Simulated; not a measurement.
# Ru2S4, PBE +U with spin-orbit coupling: a self-consistent calculation at fixed positions

Program: an electronic-structure code (development build), plane waves with its own PAW datasets. The cell is a known structure type with other elements put in, then strained and with its atoms displaced. It was generated, and needn't be a real material.

## Input

Lengths are in Å, energies in eV and positions fractional. Keys for the starting density, mixing and convergence are left out.

```yaml
crystal:
  lattice:
    - [5.566961, -0.020335, -0.057504]
    - [-0.020101, 5.453534, -0.025927]
    - [-0.039648, -0.018085, 3.813683]
  atoms:
    - { symbol: Ru, position: [0.029207, 0.006103, 0.989576], spin: 2, spin_axis: [-0.30828, 0.75546, -0.57813] }
    - { symbol: Ru, position: [0.505443, 0.570243, 0.501288], spin: 2, spin_axis: [-0.30828, 0.75546, -0.57813] }
    - { symbol: S, position: [0.302074, 0.287073, 0.021313] }
    - { symbol: S, position: [0.679752, 0.743016, 0.002205] }
    - { symbol: S, position: [0.802274, 0.18381, 0.427039] }
    - { symbol: S, position: [0.181091, 0.837531, 0.480501] }
kpoints:
  mp_grid: { grid: [3, 4, 5], shift: [0.0, 0.5, 0.5] }
magnetization:
  noncollinear: true
  spin_orbit: true
scf:
  occupations: { method: fermi_dirac, width: 0.0263 }
hamiltonian:
  pseudopotentials: { kind: paw_fr }
  xc: pbe
  hubbard:
    projectors: all-electron-ortho-atomic
    sites: [{ species: Ru, l: d, u_eff: 2.95 }]
basis:
  ecutwfc: 420
```

## Result

- Free energy: -15363.3830 eV per cell, -2560.5638 eV per atom (its zero depends on the PAW datasets)
- Energy extrapolated to zero smearing: -15363.3773 eV per cell
- Valence electrons: 56
- k-points at the start of the run: 60
- Spin: spinor wavefunctions
- Total spin moment of the cell: about (0.2, 0.0, -0.1) μB

Electrons near each atom are the smooth valence density's integral over a sphere (radii in Å: Ru 1.40, S 1.32). The spheres may overlap, only waves up to 11 Å⁻¹ are summed, and the values aren't ionic charges. The spin moments are the program's own, under a smooth weight round each atom that overlaps its neighbours', so an atom can show some of a neighbour's spin and they needn't add up to the total.

| Atom | Electrons | Spin moment (x, y, z), μB |
|---|---|---|
| Ru 1 | 15.59 | 0.18, -0.03, -0.08 |
| Ru 2 | 15.08 | -0.12, 0.09, 0.07 |
| S 3 | 5.34 | 0.10, -0.01, -0.04 |
| S 4 | 5.38 | -0.04, 0.00, 0.02 |
| S 5 | 5.22 | 0.04, -0.02, -0.02 |
| S 6 | 5.50 | 0.00, 0.01, 0.00 |

Eigenvalues of the Hubbard occupation matrices (spin and orbital together):

- Ru 1 4d: 0.52 0.54 0.56 0.57 0.64 0.78 0.83 0.85 0.94 0.94
- Ru 2 4d: 0.46 0.47 0.52 0.53 0.71 0.82 0.85 0.89 0.94 0.95

Long-wave Fourier components of the smooth valence density, as its integral over the cell times exp(-iG·r), in electrons:

| h k l | d, Å | Re | Im |
|---|---|---|---|
| 1 0 0 | 5.566 | -0.24 | -2.02 |
| 0 1 0 | 5.453 | 4.29 | 5.04 |
| 1 -1 0 | 3.910 | 24.4 | 3.50 |
| 1 1 0 | 3.881 | 22.4 | -7.76 |
| 0 0 1 | 3.813 | 0.31 | -1.65 |
| 1 0 -1 | 3.176 | 15.3 | -2.31 |
| 0 1 -1 | 3.139 | 17.0 | -4.64 |
| 1 0 1 | 3.116 | 16.4 | -2.00 |
| 0 1 1 | 3.111 | 14.6 | -4.60 |
| 2 0 0 | 2.783 | 10.9 | -4.52 |
| 1 1 -1 | 2.749 | -7.30 | 2.62 |
| 1 -1 -1 | 2.740 | 6.82 | -4.91 |
| 0 2 0 | 2.727 | 7.85 | -6.42 |
| 1 -1 1 | 2.719 | 7.66 | -2.61 |

This state isn't known to be the ground state.
